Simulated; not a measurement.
# Cs2YCl6Na, r2SCAN: a self-consistent calculation at fixed positions

Program: an electronic-structure code (development build), plane waves with its own PAW datasets. The cell is strained, with displaced atoms. It was generated, and needn't be a real material.

## Input

Lengths are in Å, energies in eV and positions fractional. Keys for the starting density, mixing and convergence are left out.

```yaml
crystal:
  lattice:
    - [-0.00631, 5.33581, 5.333974]
    - [5.341652, 0.00218, 5.325483]
    - [5.342695, 5.328363, 0.001137]
  atoms:
    - { symbol: Cs, position: [0.244674, 0.236104, 0.248544] }
    - { symbol: Cs, position: [0.768366, 0.741829, 0.752503] }
    - { symbol: "Y", position: [0.989979, 0.008623, 0.991167] }
    - { symbol: Cl, position: [0.751206, 0.249887, 0.25316] }
    - { symbol: Cl, position: [0.234732, 0.750889, 0.246707] }
    - { symbol: Cl, position: [0.248196, 0.765032, 0.74651] }
    - { symbol: Cl, position: [0.761778, 0.248179, 0.751527] }
    - { symbol: Cl, position: [0.223953, 0.250697, 0.769493] }
    - { symbol: Cl, position: [0.750771, 0.758635, 0.251968] }
    - { symbol: Na, position: [0.525209, 0.486464, 0.479669] }
kpoints:
  mp_grid: { grid: [3, 3, 3], shift: [0.5, 0.0, 0.0] }
magnetization:
  spin_polarized: false
scf:
  occupations: { method: fermi_dirac }
  lower_state_search: "off"
hamiltonian:
  pseudopotentials: { kind: paw }
  xc: r2scan
basis:
  ecutwfc: 500
```

## Result

- Free energy: -23245.8487 eV per cell, -2324.5849 eV per atom (its zero depends on the PAW datasets)
- Energy extrapolated to zero smearing: -23245.8487 eV per cell
- Valence electrons: 80
- k-points at the start of the run: 14
- Spin: not polarised

Electrons near each atom are the smooth valence density's integral over a sphere (radii in Å: Cs 1.40, Y 1.40, Cl 1.28, Na 1.40). The spheres may overlap, only waves up to 11 Å⁻¹ are summed, and the values aren't ionic charges.

| Atom | Electrons |
|---|---|
| Cs 1 | 6.67 |
| Cs 2 | 6.67 |
| Y 3 | 8.86 |
| Cl 4 | 6.27 |
| Cl 5 | 6.26 |
| Cl 6 | 6.26 |
| Cl 7 | 6.30 |
| Cl 8 | 6.28 |
| Cl 9 | 6.27 |
| Na 10 | 8.33 |

Long-wave Fourier components of the smooth valence density, as the integral over the cell of the density times exp(-iG·r), in electrons:

| h k l | d, Å | Re | Im |
|---|---|---|---|
| 1 0 0 | 6.169 | 3.84 | 1.82 |
| 1 1 1 | 6.159 | 1.19 | 0.04 |
| 0 0 1 | 6.158 | 1.41 | -0.64 |
| 0 1 0 | 6.156 | 1.83 | -1.12 |
| 0 1 1 | 5.345 | 15.1 | 0.40 |
| 1 0 1 | 5.331 | 15.4 | 1.24 |
| 1 1 0 | 5.329 | 15.4 | -1.79 |
| 1 0 -1 | 3.777 | 12.9 | -3.65 |
| 1 -1 0 | 3.776 | 12.7 | -1.47 |
| 1 1 2 | 3.773 | 12.8 | 1.69 |
| 2 1 1 | 3.772 | 13.1 | -1.31 |
| 1 2 1 | 3.771 | 12.9 | 3.36 |
| 0 1 -1 | 3.765 | 13.0 | -1.18 |
| 1 -1 -1 | 3.224 | 0.18 | 3.02 |

This state isn't known to be the ground state.
